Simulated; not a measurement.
# ErB2Ni3, PBE: a self-consistent calculation at fixed positions

Program: an electronic-structure code (development build), plane waves with its own PAW datasets. The cell is a known structure type with other elements put in, then strained and with its atoms displaced. It was generated, and needn't be a real material.

## Input

Lengths are in Å, energies in eV and positions fractional. Keys for the starting density, mixing and convergence are left out.

```yaml
crystal:
  lattice:
    - [2.702557, 4.25284, 0.079492]
    - [-2.56534, 4.173618, 0.122363]
    - [-0.025898, 0.0704, 3.099357]
  atoms:
    - { symbol: Er, position: [0.006433, 0.961474, 0.946407] }
    - { symbol: B, position: [0.405752, 0.286042, 0.965112] }
    - { symbol: B, position: [0.636061, 0.668645, 0.997354] }
    - { symbol: Ni, position: [0.520329, 0.472868, 0.476269] }
    - { symbol: Ni, position: [0.512856, 0.019538, 0.482841] }
    - { symbol: Ni, position: [0.976625, 0.553432, 0.557367] }
kpoints:
  mp_grid: { grid: [4, 4, 6], shift: [0.0, 0.0, 0.5] }
magnetization:
  spin_polarized: false
scf:
  occupations: { method: fermi_dirac }
  lower_state_search: "off"
hamiltonian:
  pseudopotentials: { kind: paw }
  xc: pbe
basis:
  ecutwfc: 420
```

## Result

- Free energy: -29918.1499 eV per cell, -4986.3583 eV per atom (its zero depends on the PAW datasets)
- Energy extrapolated to zero smearing: -29917.8421 eV per cell
- Valence electrons: 82
- k-points at the start of the run: 48
- Spin: not polarised

Electrons near each atom are the smooth valence density's integral over a sphere (radii in Å: Er 1.40, B 1.15, Ni 1.38). The spheres may overlap, only waves up to 11 Å⁻¹ are summed, and the values aren't ionic charges.

| Atom | Electrons |
|---|---|
| Er 1 | 20.25 |
| B 2 | 3.07 |
| B 3 | 2.93 |
| Ni 4 | 18.51 |
| Ni 5 | 18.44 |
| Ni 6 | 17.99 |

Long-wave Fourier components of the smooth valence density, as its integral over the cell times exp(-iG·r), in electrons:

| h k l | d, Å | Re | Im |
|---|---|---|---|
| 1 0 0 | 4.529 | -1.05 | 5.32 |
| 0 1 0 | 4.401 | 1.02 | 4.62 |
| 1 1 0 | 4.208 | 0.75 | 10.2 |
| 0 0 1 | 3.096 | -23.4 | 6.62 |
| 1 -1 0 | 2.633 | 2.67 | -14.5 |
| 0 1 1 | 2.581 | 19.4 | 3.06 |
| 1 0 1 | 2.568 | 23.9 | 7.09 |
| 1 1 1 | 2.552 | 21.0 | -3.62 |
| 1 0 -1 | 2.544 | 23.8 | -16.2 |
| 2 1 0 | 2.509 | 1.37 | -0.07 |
| 0 1 -1 | 2.487 | 24.4 | 2.15 |
| 1 2 0 | 2.444 | 0.19 | 0.93 |
| 1 1 -1 | 2.440 | 23.4 | -2.00 |
| 2 0 0 | 2.265 | 45.2 | -2.32 |

This state isn't known to be the ground state.
